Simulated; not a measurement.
# YRh2Si2, a composed functional: a self-consistent calculation at fixed positions

Program: an electronic-structure code (development build), plane waves with its own PAW datasets. The cell is a known structure type with other elements put in, at an estimated volume. It was generated, and needn't be a real material.

## Input

Lengths are in Å, energies in eV and positions fractional. Keys for the starting density, mixing and convergence are left out.

```yaml
crystal:
  lattice:
    - [0.0, 3.994539, 0.0]
    - [3.994539, 0.0, 0.0]
    - [1.99727, 1.99727, -4.9198]
  atoms:
    - { symbol: "Y", position: [0.0, 0.0, 0.0] }
    - { symbol: Rh, position: [0.75, 0.25, 0.5] }
    - { symbol: Rh, position: [0.25, 0.75, 0.5] }
    - { symbol: Si, position: [0.377, 0.377, 0.246] }
    - { symbol: Si, position: [0.623, 0.623, 0.754] }
kpoints:
  mp_grid: { grid: [3, 3, 3], shift: [0, 0, 0] }
magnetization:
  spin_polarized: false
scf:
  occupations: { method: fermi_dirac, width: 0.0215 }
hamiltonian:
  pseudopotentials: { kind: paw }
  xc:
    exchange: hjs_pbesol
    correlation: pbesol
    exx: { coeff: 0.313, omega: 0.153 }
basis:
  ecutwfc: 420
```

## Result

The hybrid ran on the mesh above. Its free energy and density were then corrected to a 5×5×4 mesh, by adding the change that a PBEsol run showed between the two meshes.

- Free energy: -17804.7798 eV per cell, -3560.9560 eV per atom (its zero depends on the PAW datasets)
- Valence electrons: 53
- k-points at the start of the run: 6
- Spin: not polarised

Electrons near each atom are the smooth valence density's integral over a sphere (radii in Å: Y 1.40, Rh 1.40, Si 1.40). The spheres may overlap, only waves up to 11 Å⁻¹ are summed, and the values aren't ionic charges.

| Atom | Electrons |
|---|---|
| Y 1 | 8.87 |
| Rh 2 | 16.74 |
| Rh 3 | 16.74 |
| Si 4 | 4.02 |
| Si 5 | 4.02 |

Long-wave Fourier components of the smooth valence density, as its integral over the cell times exp(-iG·r), in electrons:

| h k l | d, Å | Re | Im |
|---|---|---|---|
| 0 0 1 | 4.920 | -20.3 | 0.00 |
| 0 1 0 | 3.701 | 3.98 | 0.00 |
| 0 1 1 | 3.701 | 3.98 | 0.00 |
| 1 0 0 | 3.701 | 3.98 | 0.00 |
| 1 0 1 | 3.701 | 3.98 | 0.00 |
| 1 1 1 | 2.825 | -13.8 | 0.00 |
| 1 -1 0 | 2.825 | -13.8 | 0.00 |
| 0 1 2 | 2.535 | 4.95 | 0.00 |
| 0 1 -1 | 2.535 | 4.95 | 0.00 |
| 1 0 2 | 2.535 | 4.95 | 0.00 |
| 1 0 -1 | 2.535 | 4.95 | 0.00 |
| 0 0 2 | 2.460 | 20.4 | 0.00 |
| 1 1 2 | 2.450 | 21.5 | 0.00 |
| 1 1 0 | 2.450 | 21.5 | 0.00 |

This state isn't known to be the ground state.
